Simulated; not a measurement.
# InKRb2F6, Hartree-Fock: a self-consistent calculation at fixed positions

Program: an electronic-structure code (development build), plane waves with its own PAW datasets. The cell matches entry 1529482 of the Crystallography Open Database, at 1.008 times its volume per atom.

## Input

Lengths are in Å, energies in eV and positions fractional. Keys for the starting density, mixing and convergence are left out.

```yaml
crystal:
  lattice:
    - [0.0, 4.557346, 4.557346]
    - [4.557346, 0.0, 4.557346]
    - [4.557346, 4.557346, 0.0]
  atoms:
    - { symbol: In, position: [0.0, 0.0, 0.0] }
    - { symbol: K, position: [0.5, 0.5, 0.5] }
    - { symbol: Rb, position: [0.25, 0.25, 0.25] }
    - { symbol: Rb, position: [0.75, 0.75, 0.75] }
    - { symbol: F, position: [0.228, 0.228, 0.772] }
    - { symbol: F, position: [0.772, 0.772, 0.228] }
    - { symbol: F, position: [0.772, 0.228, 0.228] }
    - { symbol: F, position: [0.228, 0.772, 0.772] }
    - { symbol: F, position: [0.228, 0.772, 0.228] }
    - { symbol: F, position: [0.772, 0.228, 0.772] }
kpoints:
  mp_grid: { grid: [2, 2, 2], shift: [0, 0, 0] }
magnetization:
  spin_polarized: false
scf:
  occupations: { method: fermi_dirac }
hamiltonian:
  pseudopotentials: { kind: paw }
  xc: hf
basis:
  ecutwfc: 420
```

## Result

The hybrid ran on the mesh above. Its free energy and density were then corrected to a 4×4×4 mesh, by adding the change that a PBE run showed between the two meshes.

- Free energy: -18325.8741 eV per cell, -1832.5874 eV per atom (its zero depends on the PAW datasets)
- Valence electrons: 82
- k-points at the start of the run: 3
- Spin: not polarised

Electrons near each atom are the smooth valence density's integral over a sphere (radii in Å: In 1.40, K 1.40, Rb 1.40, F 0.96). The spheres may overlap, only waves up to 11 Å⁻¹ are summed, and the values aren't ionic charges.

| Atom | Electrons |
|---|---|
| In 1 | 11.52 |
| K 2 | 7.92 |
| Rb 3 | 7.43 |
| Rb 4 | 7.43 |
| F 5 | 6.84 |
| F 6 | 6.84 |
| F 7 | 6.84 |
| F 8 | 6.84 |
| F 9 | 6.84 |
| F 10 | 6.84 |

Long-wave Fourier components of the smooth valence density, as its integral over the cell times exp(-iG·r), in electrons:

| h k l | d, Å | Re | Im |
|---|---|---|---|
| 0 0 1 | 5.262 | 8.56 | 0.00 |
| 0 1 0 | 5.262 | 8.56 | 0.00 |
| 1 0 0 | 5.262 | 8.56 | 0.00 |
| 1 1 1 | 5.262 | 8.56 | 0.00 |
| 0 1 1 | 4.557 | 17.7 | 0.00 |
| 1 0 1 | 4.557 | 17.7 | 0.00 |
| 1 1 0 | 4.557 | 17.7 | 0.00 |
| 0 1 -1 | 3.223 | 11.6 | 0.00 |
| 1 0 -1 | 3.223 | 11.6 | 0.00 |
| 1 1 2 | 3.223 | 11.6 | 0.00 |
| 1 2 1 | 3.223 | 11.6 | 0.00 |
| 1 -1 0 | 3.223 | 11.6 | 0.00 |
| 2 1 1 | 3.223 | 11.6 | 0.00 |
| 0 1 2 | 2.748 | 0.93 | 0.00 |

This state isn't known to be the ground state.
